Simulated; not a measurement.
# Ti4Sb4Se4, r2SCAN: a self-consistent calculation at fixed positions

Program: an electronic-structure code (development build), plane waves with its own PAW datasets. The cell is a known structure type with other elements put in, at an estimated volume. It was generated, and needn't be a real material.

## Input

Lengths are in Å, energies in eV and positions fractional. Keys for the starting density, mixing and convergence are left out.

```yaml
crystal:
  lattice:
    - [6.2846, 0.0, 0.0]
    - [0.0, 6.2846, 0.0]
    - [0.0, 0.0, 6.2846]
  atoms:
    - { symbol: Ti, position: [0.9871, 0.9871, 0.9871] }
    - { symbol: Ti, position: [0.5129, 0.0129, 0.4871] }
    - { symbol: Ti, position: [0.4871, 0.5129, 0.0129] }
    - { symbol: Ti, position: [0.0129, 0.4871, 0.5129] }
    - { symbol: Sb, position: [0.6278, 0.6278, 0.6278] }
    - { symbol: Sb, position: [0.8722, 0.3722, 0.1278] }
    - { symbol: Sb, position: [0.1278, 0.8722, 0.3722] }
    - { symbol: Sb, position: [0.3722, 0.1278, 0.8722] }
    - { symbol: Se, position: [0.3784, 0.3784, 0.3784] }
    - { symbol: Se, position: [0.1216, 0.6216, 0.8784] }
    - { symbol: Se, position: [0.8784, 0.1216, 0.6216] }
    - { symbol: Se, position: [0.6216, 0.8784, 0.1216] }
kpoints:
  mp_grid: { grid: [3, 3, 3], shift: [0.5, 0.5, 0.5] }
magnetization:
  spin_polarized: false
scf:
  occupations: { method: fermi_dirac }
  lower_state_search: "off"
hamiltonian:
  pseudopotentials: { kind: paw }
  xc: r2scan
basis:
  ecutwfc: 500
```

## Result

- Free energy: -57931.3799 eV per cell, -4827.6150 eV per atom (its zero depends on the PAW datasets)
- Energy extrapolated to zero smearing: -57931.1963 eV per cell
- Valence electrons: 172
- k-points at the start of the run: 4
- Spin: not polarised

Electrons near each atom are the smooth valence density's integral over a sphere (radii in Å: Ti 1.40, Sb 1.40, Se 1.40). The spheres may overlap, only waves up to 11 Å⁻¹ are summed, and the values aren't ionic charges.

| Atom | Electrons |
|---|---|
| Ti 1 | 11.03 |
| Ti 2 | 11.03 |
| Ti 3 | 11.03 |
| Ti 4 | 11.03 |
| Sb 5 | 13.31 |
| Sb 6 | 13.31 |
| Sb 7 | 13.31 |
| Sb 8 | 13.31 |
| Se 9 | 15.26 |
| Se 10 | 15.26 |
| Se 11 | 15.26 |
| Se 12 | 15.26 |

Long-wave Fourier components of the smooth valence density, as its integral over the cell times exp(-iG·r), in electrons:

| h k l | d, Å | Re | Im |
|---|---|---|---|
| 0 1 1 | 4.444 | 0.00 | 6.25 |
| 0 1 -1 | 4.444 | 0.00 | 6.25 |
| 1 0 1 | 4.444 | 0.00 | 6.25 |
| 1 0 -1 | 4.444 | 0.00 | -6.25 |
| 1 1 0 | 4.444 | 0.00 | 6.25 |
| 1 -1 0 | 4.444 | 0.00 | 6.25 |
| 1 1 1 | 3.628 | 1.03 | 0.94 |
| 1 1 -1 | 3.628 | 1.03 | -0.94 |
| 1 -1 1 | 3.628 | 1.03 | -0.94 |
| 1 -1 -1 | 3.628 | 1.03 | 0.94 |
| 0 0 2 | 3.142 | 30.3 | 0.00 |
| 0 2 0 | 3.142 | 30.3 | 0.00 |
| 2 0 0 | 3.142 | 30.3 | 0.00 |
| 0 1 2 | 2.811 | 0.00 | -2.59 |

This state isn't known to be the ground state.
